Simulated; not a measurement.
# Cs2PdCl4, a composed functional: a self-consistent calculation at fixed positions

Program: an electronic-structure code (development build), plane waves with its own PAW datasets. The cell matches entry 1532216 of the Crystallography Open Database, at 1.011 times its volume per atom.

## Input

Lengths are in Å, energies in eV and positions fractional. Keys for the starting density, mixing and convergence are left out.

```yaml
crystal:
  lattice:
    - [7.44231822, 0.0, 0.0]
    - [0.0, 7.44231822, 0.0]
    - [0.0, 0.0, 4.69593239]
  atoms:
    - { symbol: Cs, position: [0.0, 0.5, 0.5] }
    - { symbol: Cs, position: [0.5, 0.0, 0.5] }
    - { symbol: Pd, position: [0.0, 0.0, 0.0] }
    - { symbol: Cl, position: [0.221, 0.221, 0.0] }
    - { symbol: Cl, position: [0.779, 0.221, 0.0] }
    - { symbol: Cl, position: [0.779, 0.779, 0.0] }
    - { symbol: Cl, position: [0.221, 0.779, 0.0] }
kpoints:
  mp_grid: { grid: [3, 3, 4], shift: [0.0, 0.0, 0.0] }
magnetization:
  spin_polarized: false
scf:
  occupations: { method: fermi_dirac, width: 0.0506 }
  lower_state_search: "off"
hamiltonian:
  pseudopotentials: { kind: paw }
  xc: { exchange: pbe, correlation: lyp }
basis:
  ecutwfc: 420
```

## Result

- Free energy: -22635.8397 eV per cell, -3233.6914 eV per atom (its zero depends on the PAW datasets)
- Energy extrapolated to zero smearing: -22635.8397 eV per cell
- Valence electrons: 64
- k-points at the start of the run: 9
- Spin: not polarised

Electrons near each atom are the smooth valence density's integral over a sphere (radii in Å: Cs 1.40, Pd 1.40, Cl 1.28). The spheres may overlap, only waves up to 11 Å⁻¹ are summed, and the values aren't ionic charges.

| Atom | Electrons |
|---|---|
| Cs 1 | 6.68 |
| Cs 2 | 6.68 |
| Pd 3 | 17.35 |
| Cl 4 | 6.23 |
| Cl 5 | 6.23 |
| Cl 6 | 6.23 |
| Cl 7 | 6.23 |

Long-wave Fourier components of the smooth valence density, as its integral over the cell times exp(-iG·r), in electrons:

| h k l | d, Å | Re | Im |
|---|---|---|---|
| 0 1 0 | 7.442 | 21.2 | 0.00 |
| 1 0 0 | 7.442 | 21.2 | 0.00 |
| 1 1 0 | 5.263 | 3.99 | 0.00 |
| 1 -1 0 | 5.263 | 3.99 | 0.00 |
| 0 0 1 | 4.696 | 25.2 | 0.00 |
| 0 1 1 | 3.971 | 17.1 | 0.00 |
| 0 1 -1 | 3.971 | 17.1 | 0.00 |
| 1 0 1 | 3.971 | 17.1 | 0.00 |
| 1 0 -1 | 3.971 | 17.1 | 0.00 |
| 0 2 0 | 3.721 | 4.95 | 0.00 |
| 2 0 0 | 3.721 | 4.95 | 0.00 |
| 1 1 1 | 3.504 | 21.2 | 0.00 |
| 1 1 -1 | 3.504 | 21.2 | 0.00 |
| 1 -1 1 | 3.504 | 21.2 | 0.00 |

This state isn't known to be the ground state.
